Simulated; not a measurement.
# CeMn4Al8, PBE: a self-consistent calculation at fixed positions

Program: an electronic-structure code (development build), plane waves with its own PAW datasets. The cell is a known structure type with other elements put in, then strained and with its atoms displaced. It was generated, and needn't be a real material.

## Input

Lengths are in Å, energies in eV and positions fractional. Keys for the starting density, mixing and convergence are left out.

```yaml
crystal:
  lattice:
    - [-0.088319, -0.019499, 4.93489]
    - [4.509023, -4.502803, 2.407817]
    - [4.699314, 4.604774, -2.560864]
  atoms:
    - { symbol: Ce, position: [0.978328, 0.981563, 0.962418] }
    - { symbol: Mn, position: [0.529265, 0.007329, 0.475698] }
    - { symbol: Mn, position: [0.535208, 0.493765, 0.011883] }
    - { symbol: Mn, position: [0.030645, 0.985194, 0.514349] }
    - { symbol: Mn, position: [0.987941, 0.468573, 0.942673] }
    - { symbol: Al, position: [0.571078, 0.826528, 0.774141] }
    - { symbol: Al, position: [0.291926, 0.219112, 0.807015] }
    - { symbol: Al, position: [0.541695, 0.225078, 0.28487] }
    - { symbol: Al, position: [0.67218, 0.782059, 0.235091] }
    - { symbol: Al, position: [0.936076, 0.370976, 0.306925] }
    - { symbol: Al, position: [0.297765, 0.655126, 0.305694] }
    - { symbol: Al, position: [0.997495, 0.642075, 0.644985] }
    - { symbol: Al, position: [0.698425, 0.261931, 0.704211] }
kpoints:
  mp_grid: { grid: [4, 3, 3], shift: [0.0, 0.0, 0.5] }
magnetization:
  spin_polarized: false
scf:
  occupations: { method: fermi_dirac }
  lower_state_search: "off"
hamiltonian:
  pseudopotentials: { kind: paw }
  xc: pbe
basis:
  ecutwfc: 420
```

## Result

- Free energy: -26468.3001 eV per cell, -2036.0231 eV per atom (its zero depends on the PAW datasets)
- Energy extrapolated to zero smearing: -26468.0495 eV per cell
- Valence electrons: 96
- k-points at the start of the run: 19
- Spin: not polarised

Electrons near each atom are the smooth valence density's integral over a sphere (radii in Å: Ce 1.40, Mn 1.40, Al 1.40). The spheres may overlap, only waves up to 11 Å⁻¹ are summed, and the values aren't ionic charges.

| Atom | Electrons |
|---|---|
| Ce 1 | 9.65 |
| Mn 2 | 15.09 |
| Mn 3 | 14.78 |
| Mn 4 | 14.75 |
| Mn 5 | 14.81 |
| Al 6 | 2.54 |
| Al 7 | 2.55 |
| Al 8 | 2.56 |
| Al 9 | 2.45 |
| Al 10 | 2.33 |
| Al 11 | 2.12 |
| Al 12 | 2.20 |
| Al 13 | 2.65 |

Long-wave Fourier components of the smooth valence density, as its integral over the cell times exp(-iG·r), in electrons:

| h k l | d, Å | Re | Im |
|---|---|---|---|
| 0 0 1 | 6.538 | 6.05 | 4.92 |
| 0 1 0 | 6.395 | 7.74 | -1.99 |
| 0 1 1 | 4.601 | -39.4 | -3.80 |
| 0 1 -1 | 4.543 | -41.7 | -1.71 |
| 1 0 -1 | 4.411 | 5.12 | -6.12 |
| 1 1 -1 | 4.348 | 5.94 | -4.12 |
| 1 0 0 | 4.322 | 5.73 | 6.14 |
| 1 1 0 | 4.287 | 5.16 | -1.44 |
| 0 0 2 | 3.269 | 40.4 | 10.2 |
| 1 0 -2 | 3.227 | 4.33 | -2.58 |
| 0 2 0 | 3.198 | 43.8 | 7.07 |
| 1 1 -2 | 3.192 | 7.77 | 10.0 |
| 1 -1 -1 | 3.182 | 6.08 | 0.87 |
| 1 -1 0 | 3.138 | 3.00 | -2.70 |

This state isn't known to be the ground state.
